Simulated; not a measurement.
# RuHf, HSE06 with spin-orbit coupling: a self-consistent calculation at fixed positions

Program: an electronic-structure code (development build), plane waves with its own PAW datasets. The cell matches entry 1523508 of the Crystallography Open Database, at 0.979 times its volume per atom.

## Input

Lengths are in Å, energies in eV and positions fractional. Keys for the starting density, mixing and convergence are left out.

```yaml
crystal:
  lattice:
    - [3.201743, 0.0, 0.0]
    - [0.0, 3.201743, 0.0]
    - [0.0, 0.0, 3.201743]
  atoms:
    - { symbol: Ru, position: [0.5, 0.5, 0.5] }
    - { symbol: Hf, position: [0.0, 0.0, 0.0] }
kpoints:
  mp_grid: { grid: [3, 3, 3], shift: [0, 0, 0] }
magnetization:
  noncollinear: true
  spin_orbit: true
scf:
  occupations: { method: fermi_dirac }
hamiltonian:
  pseudopotentials: { kind: paw_fr }
  xc: hse06
basis:
  ecutwfc: 420
```

## Result

The hybrid ran on the mesh above. Its free energy and density were then corrected to a 6×6×6 mesh, by adding the change that a PBE run showed between the two meshes.

- Free energy: -21605.0375 eV per cell, -10802.5187 eV per atom (its zero depends on the PAW datasets)
- Valence electrons: 42
- k-points at the start of the run: 4
- Spin: spinor wavefunctions, with every site's spin moment under 0.01 μB

Electrons near each atom are the smooth valence density's integral over a sphere (radii in Å: Ru 1.40, Hf 1.40). The spheres may overlap, only waves up to 11 Å⁻¹ are summed, and the values aren't ionic charges.

| Atom | Electrons |
|---|---|
| Ru 1 | 15.38 |
| Hf 2 | 24.15 |

Long-wave Fourier components of the smooth valence density, as its integral over the cell times exp(-iG·r), in electrons:

| h k l | d, Å | Re | Im |
|---|---|---|---|
| 0 0 1 | 3.202 | 7.84 | 0.00 |
| 0 1 0 | 3.202 | 7.84 | 0.00 |
| 1 0 0 | 3.202 | 7.84 | 0.00 |
| 0 1 1 | 2.264 | 20.7 | 0.00 |
| 0 1 -1 | 2.264 | 20.7 | 0.00 |
| 1 0 1 | 2.264 | 20.7 | 0.00 |
| 1 0 -1 | 2.264 | 20.7 | 0.00 |
| 1 1 0 | 2.264 | 20.7 | 0.00 |
| 1 -1 0 | 2.264 | 20.7 | 0.00 |
| 1 1 1 | 1.849 | 6.08 | 0.00 |
| 1 1 -1 | 1.849 | 6.08 | 0.00 |
| 1 -1 1 | 1.849 | 6.08 | 0.00 |
| 1 -1 -1 | 1.849 | 6.08 | 0.00 |
| 0 0 2 | 1.601 | 12.4 | 0.00 |

This state isn't known to be the ground state.
